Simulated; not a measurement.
# Ni2Bi4, a composed functional: a self-consistent calculation at fixed positions

Program: an electronic-structure code (development build), plane waves with its own PAW datasets. The cell is strained, with displaced atoms. It was generated, and needn't be a real material.

## Input

Lengths are in Å, energies in eV and positions fractional. Keys for the starting density, mixing and convergence are left out.

```yaml
crystal:
  lattice:
    - [0.000571, 4.112362, 0.006771]
    - [6.515279, -2.055276, -0.005752]
    - [1.071146, -0.008919, -5.512502]
  atoms:
    - { symbol: Ni, position: [0.212929, 0.442944, 0.651766] }
    - { symbol: Ni, position: [0.820432, 0.504325, 0.341518] }
    - { symbol: Bi, position: [0.447542, 0.8565, 0.26286] }
    - { symbol: Bi, position: [0.575724, 0.15538, 0.674563] }
    - { symbol: Bi, position: [0.11553, 0.339279, 0.174852] }
    - { symbol: Bi, position: [0.837904, 0.699626, 0.819678] }
kpoints:
  mp_grid: { grid: [3, 2, 2], shift: [0, 0, 0] }
magnetization:
  spin_polarized: false
scf:
  occupations: { method: fermi_dirac }
hamiltonian:
  pseudopotentials: { kind: paw }
  xc: { preset: r2scan0, exx: 0.301 }
basis:
  ecutwfc: 500
```

## Result

The hybrid ran on the mesh above. Its free energy and density were then corrected to a 5×3×3 mesh, by adding the change that an r2SCAN run showed between the two meshes.

- Free energy: -61313.8980 eV per cell, -10218.9830 eV per atom (its zero depends on the PAW datasets)
- Valence electrons: 96
- k-points at the start of the run: 8
- Spin: not polarised

Electrons near each atom are the smooth valence density's integral over a sphere (radii in Å: Ni 1.38, Bi 1.40). The spheres may overlap, only waves up to 11 Å⁻¹ are summed, and the values aren't ionic charges.

| Atom | Electrons |
|---|---|
| Ni 1 | 17.58 |
| Ni 2 | 17.97 |
| Bi 3 | 12.72 |
| Bi 4 | 12.82 |
| Bi 5 | 12.95 |
| Bi 6 | 12.72 |

Long-wave Fourier components of the smooth valence density, as its integral over the cell times exp(-iG·r), in electrons:

| h k l | d, Å | Re | Im |
|---|---|---|---|
| 0 1 0 | 6.396 | -28.3 | -4.73 |
| 0 0 1 | 5.512 | -14.4 | -1.48 |
| 0 1 1 | 4.636 | 13.6 | 8.70 |
| 1 0 0 | 3.916 | 4.47 | 2.13 |
| 1 -1 0 | 3.914 | -13.3 | 3.99 |
| 0 1 -1 | 3.829 | 5.98 | 4.23 |
| 1 -1 -1 | 3.288 | 9.93 | -9.14 |
| 1 0 1 | 3.279 | 7.93 | -2.88 |
| 0 2 0 | 3.198 | 9.32 | 11.5 |
| 1 0 -1 | 3.112 | -1.16 | 2.72 |
| 1 -1 1 | 3.102 | 7.45 | 11.6 |
| 0 2 1 | 3.029 | 0.68 | -7.48 |
| 1 1 0 | 2.961 | -32.4 | -0.82 |
| 1 -2 0 | 2.959 | -16.9 | -5.31 |

This state isn't known to be the ground state.
